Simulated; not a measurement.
# Pb2Al4N8, a composed functional: a self-consistent calculation at fixed positions

Program: an electronic-structure code (development build), plane waves with its own PAW datasets. The cell is a known structure type with other elements put in, then strained and with its atoms displaced. It was generated, and needn't be a real material.

## Input

Lengths are in Å, energies in eV and positions fractional. Keys for the starting density, mixing and convergence are left out.

```yaml
crystal:
  lattice:
    - [6.249527, 0.389528, 0.0435]
    - [-2.51466, 6.13716, -0.071037]
    - [-1.89491, -1.84723, 5.087877]
  atoms:
    - { symbol: Pb, position: [0.759197, 0.875031, 0.157682] }
    - { symbol: Pb, position: [0.255902, 0.131663, 0.862893] }
    - { symbol: Al, position: [0.997702, 0.485505, 0.487383] }
    - { symbol: Al, position: [0.482467, 0.984907, 0.506129] }
    - { symbol: Al, position: [0.002542, 0.500459, 0.001522] }
    - { symbol: Al, position: [0.511975, 0.524712, 0.499272] }
    - { symbol: "N", position: [0.591887, 0.287026, 0.324071] }
    - { symbol: "N", position: [0.406659, 0.717582, 0.65851] }
    - { symbol: "N", position: [0.341527, 0.500558, 0.105714] }
    - { symbol: "N", position: [0.669064, 0.507906, 0.866767] }
    - { symbol: "N", position: [0.172524, 0.842213, 0.19193] }
    - { symbol: "N", position: [0.830278, 0.147707, 0.810634] }
    - { symbol: "N", position: [0.126952, 0.288827, 0.460054] }
    - { symbol: "N", position: [0.901328, 0.752281, 0.537145] }
kpoints:
  mp_grid: { grid: [4, 3, 4], shift: [0.5, 0.5, 0.5] }
magnetization:
  spin_polarized: false
scf:
  occupations: { method: fermi_dirac }
  lower_state_search: "off"
hamiltonian:
  pseudopotentials: { kind: paw }
  xc: { exchange: rpw86, correlation: pbe }
basis:
  ecutwfc: 420
```

## Result

- Free energy: -29272.6423 eV per cell, -2090.9030 eV per atom (its zero depends on the PAW datasets)
- Energy extrapolated to zero smearing: -29272.4329 eV per cell
- Valence electrons: 80
- k-points at the start of the run: 24
- Spin: not polarised

Electrons near each atom are the smooth valence density's integral over a sphere (radii in Å: Pb 1.40, Al 1.40, N 1.02). The spheres may overlap, only waves up to 11 Å⁻¹ are summed, and the values aren't ionic charges.

| Atom | Electrons |
|---|---|
| Pb 1 | 11.82 |
| Pb 2 | 11.82 |
| Al 3 | 2.77 |
| Al 4 | 2.36 |
| Al 5 | 2.56 |
| Al 6 | 2.89 |
| N 7 | 4.60 |
| N 8 | 4.71 |
| N 9 | 4.64 |
| N 10 | 4.63 |
| N 11 | 4.65 |
| N 12 | 4.57 |
| N 13 | 4.67 |
| N 14 | 4.57 |

Long-wave Fourier components of the smooth valence density, as its integral over the cell times exp(-iG·r), in electrons:

| h k l | d, Å | Re | Im |
|---|---|---|---|
| 0 1 0 | 5.932 | 5.23 | 0.55 |
| 1 0 0 | 5.349 | -0.85 | -0.63 |
| 1 -1 0 | 5.186 | 15.3 | 0.14 |
| 0 0 1 | 5.086 | 6.46 | -0.71 |
| 1 0 -1 | 4.888 | -8.89 | 0.27 |
| 0 1 -1 | 4.700 | -2.94 | -0.99 |
| 1 -1 -1 | 3.896 | 3.81 | -0.83 |
| 1 1 -1 | 3.660 | -16.5 | -0.14 |
| 1 -1 1 | 3.414 | 8.71 | -1.12 |
| 0 1 1 | 3.354 | 11.5 | -1.67 |
| 1 1 0 | 3.342 | -1.74 | 1.46 |
| 1 -2 0 | 3.223 | 5.36 | -0.68 |
| 1 0 1 | 3.081 | 1.91 | -0.87 |
| 0 2 -1 | 3.033 | -8.71 | -3.15 |

This state isn't known to be the ground state.
